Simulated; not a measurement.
# CrO3Cs, r2SCAN: a self-consistent calculation at fixed positions

Program: an electronic-structure code (development build), plane waves with its own PAW datasets. The cell is a known structure type with other elements put in, at an estimated volume. It was generated, and needn't be a real material.

## Input

Lengths are in Å, energies in eV and positions fractional. Keys for the starting density, mixing and convergence are left out.

```yaml
crystal:
  lattice:
    - [3.8296415, 0.0, 0.0]
    - [0.0, 3.8296415, 0.0]
    - [0.0, 0.0, 3.8296415]
  atoms:
    - { symbol: Cr, position: [0.0, 0.0, 0.0], spin: 1.0 }
    - { symbol: O, position: [0.5, 0.0, 0.0] }
    - { symbol: O, position: [0.0, 0.5, 0.0] }
    - { symbol: O, position: [0.0, 0.0, 0.5] }
    - { symbol: Cs, position: [0.5, 0.5, 0.5] }
kpoints:
  mp_grid: { grid: [5, 5, 5], shift: [0.0, 0.0, 0.0] }
magnetization:
  spin_polarized: true
scf:
  occupations: { method: fermi_dirac }
hamiltonian:
  pseudopotentials: { kind: paw }
  xc: r2scan
basis:
  ecutwfc: 500
```

## Result

- Free energy: -10773.4034 eV per cell, -2154.6807 eV per atom (its zero depends on the PAW datasets)
- Energy extrapolated to zero smearing: -10773.3632 eV per cell
- Valence electrons: 41
- k-points at the start of the run: 10
- Spin: collinear
- Total spin moment of the cell: about 1.0 μB

Electrons near each atom are the smooth valence density's integral over a sphere (radii in Å: Cr 1.40, O 0.95, Cs 1.40). The spheres may overlap, only waves up to 11 Å⁻¹ are summed, and the values aren't ionic charges. The spin moments are the program's own, from other spheres that don't overlap.

| Atom | Electrons | Spin moment, μB |
|---|---|---|
| Cr 1 | 14.54 | 1.43 |
| O 2 | 5.70 | -0.18 |
| O 3 | 5.70 | -0.18 |
| O 4 | 5.70 | -0.18 |
| Cs 5 | 6.90 | -0.12 |

Long-wave Fourier components of the smooth valence density, as its integral over the cell times exp(-iG·r), in electrons:

| h k l | d, Å | Re | Im |
|---|---|---|---|
| 0 0 1 | 3.830 | 11.0 | 0.00 |
| 0 1 0 | 3.830 | 11.0 | 0.00 |
| 1 0 0 | 3.830 | 11.0 | 0.00 |
| 0 1 1 | 2.708 | 6.71 | 0.00 |
| 0 1 -1 | 2.708 | 6.71 | 0.00 |
| 1 0 1 | 2.708 | 6.71 | 0.00 |
| 1 0 -1 | 2.708 | 6.71 | 0.00 |
| 1 1 0 | 2.708 | 6.71 | 0.00 |
| 1 -1 0 | 2.708 | 6.71 | 0.00 |
| 1 1 1 | 2.211 | -4.20 | 0.00 |
| 1 1 -1 | 2.211 | -4.20 | 0.00 |
| 1 -1 1 | 2.211 | -4.20 | 0.00 |
| 1 -1 -1 | 2.211 | -4.20 | 0.00 |
| 0 0 2 | 1.915 | 15.1 | 0.00 |

This state isn't known to be the ground state.
